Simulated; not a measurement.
# SrCd, a composed functional: a self-consistent calculation at fixed positions

Program: an electronic-structure code (development build), plane waves with its own PAW datasets. The cell is a known structure type with other elements put in, at an estimated volume. It was generated, and needn't be a real material.

## Input

Lengths are in Å, energies in eV and positions fractional. Keys for the starting density, mixing and convergence are left out.

```yaml
crystal:
  lattice:
    - [0.0, 3.054666, 3.054666]
    - [3.054666, 0.0, 3.054666]
    - [3.054666, 3.054666, 0.0]
  atoms:
    - { symbol: Sr, position: [0.0, 0.0, 0.0] }
    - { symbol: Cd, position: [0.5, 0.5, 0.5] }
kpoints:
  mp_grid: { grid: [3, 3, 3], shift: [0, 0, 0] }
magnetization:
  spin_polarized: false
scf:
  occupations: { method: gaussian, width: 0.0807 }
hamiltonian:
  pseudopotentials: { kind: paw }
  xc:
    exchange: pbe
    correlation: pbe
    exx: { coeff: 0.286, omega: 0.188 }
basis:
  ecutwfc: 420
```

## Result

The hybrid ran on the mesh above. Its free energy and density were then corrected to a 5×5×5 mesh, by adding the change that a PBE run showed between the two meshes.

- Free energy: -11805.1310 eV per cell, -5902.5655 eV per atom (its zero depends on the PAW datasets)
- Valence electrons: 30
- k-points at the start of the run: 4
- Spin: not polarised

Electrons near each atom are the smooth valence density's integral over a sphere (radii in Å: Sr 1.40, Cd 1.40). The spheres may overlap, only waves up to 11 Å⁻¹ are summed, and the values aren't ionic charges.

| Atom | Electrons |
|---|---|
| Sr 1 | 8.12 |
| Cd 2 | 18.89 |

Long-wave Fourier components of the smooth valence density, as its integral over the cell times exp(-iG·r), in electrons:

| h k l | d, Å | Re | Im |
|---|---|---|---|
| 0 0 1 | 3.527 | -9.38 | 0.00 |
| 0 1 0 | 3.527 | -9.38 | 0.00 |
| 1 0 0 | 3.527 | -9.38 | 0.00 |
| 1 1 1 | 3.527 | -9.38 | 0.00 |
| 0 1 1 | 3.055 | 18.2 | 0.00 |
| 1 0 1 | 3.055 | 18.2 | 0.00 |
| 1 1 0 | 3.055 | 18.2 | 0.00 |
| 0 1 -1 | 2.160 | 12.9 | 0.00 |
| 1 0 -1 | 2.160 | 12.9 | 0.00 |
| 1 1 2 | 2.160 | 12.9 | 0.00 |
| 1 2 1 | 2.160 | 12.9 | 0.00 |
| 1 -1 0 | 2.160 | 12.9 | 0.00 |
| 2 1 1 | 2.160 | 12.9 | 0.00 |
| 0 1 2 | 1.842 | -6.40 | 0.00 |

This state isn't known to be the ground state.
